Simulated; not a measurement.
# S2CuSc, r2SCAN with spin-orbit coupling: a self-consistent calculation at fixed positions

Program: an electronic-structure code (development build), plane waves with its own PAW datasets. The cell matches entry 1527295 of the Crystallography Open Database, at 1.042 times its volume per atom.

## Input

Lengths are in Å, energies in eV and positions fractional. Keys for the starting density, mixing and convergence are left out.

```yaml
crystal:
  lattice:
    - [1.892365, 3.27767, 0.0]
    - [-1.892365, 3.27767, 0.0]
    - [0.0, 0.0, 6.182007]
  atoms:
    - { symbol: S, position: [0.3333, 0.3334, 0.776] }
    - { symbol: S, position: [0.6667, 0.6666, 0.2542] }
    - { symbol: Cu, position: [0.3333, 0.3334, 0.4126], spin: 1, spin_axis: [0.0, 0.0, 1.0] }
    - { symbol: Sc, position: [0.0, 0.0, 0.0] }
kpoints:
  mp_grid: { grid: [6, 6, 3], shift: [0.0, 0.0, 0.5] }
magnetization:
  noncollinear: true
  spin_orbit: true
scf:
  occupations: { method: cold, width: 0.0201 }
hamiltonian:
  pseudopotentials: { kind: paw_fr }
  xc: r2scan
basis:
  ecutwfc: 500
```

## Result

- Free energy: -10586.4146 eV per cell, -2646.6036 eV per atom (its zero depends on the PAW datasets)
- Energy extrapolated to zero smearing: -10586.4146 eV per cell
- Valence electrons: 42
- k-points at the start of the run: 57
- Spin: spinor wavefunctions, with every site's spin moment under 0.01 μB

Electrons near each atom are the smooth valence density's integral over a sphere (radii in Å: S 1.32, Cu 1.40, Sc 1.40). The spheres may overlap, only waves up to 11 Å⁻¹ are summed, and the values aren't ionic charges.

| Atom | Electrons |
|---|---|
| S 1 | 5.46 |
| S 2 | 5.50 |
| Cu 3 | 18.64 |
| Sc 4 | 9.43 |

Long-wave Fourier components of the smooth valence density, as its integral over the cell times exp(-iG·r), in electrons:

| h k l | d, Å | Re | Im |
|---|---|---|---|
| 0 0 1 | 6.182 | -5.14 | -9.20 |
| 0 1 0 | 3.278 | -3.96 | -13.1 |
| 1 1 0 | 3.278 | -3.95 | 13.1 |
| 1 0 0 | 3.278 | -3.95 | -13.1 |
| 0 0 2 | 3.091 | 7.71 | 14.2 |
| 0 1 1 | 2.896 | 9.77 | 13.9 |
| 0 1 -1 | 2.896 | 14.2 | 6.41 |
| 1 1 1 | 2.896 | 14.2 | -6.42 |
| 1 1 -1 | 2.896 | 9.75 | -13.9 |
| 1 0 1 | 2.896 | 9.75 | 13.9 |
| 1 0 -1 | 2.896 | 14.2 | 6.42 |
| 0 1 2 | 2.249 | 13.2 | -10.8 |
| 0 1 -2 | 2.249 | -6.87 | 0.82 |
| 1 0 2 | 2.249 | 13.2 | -10.8 |

This state isn't known to be the ground state.
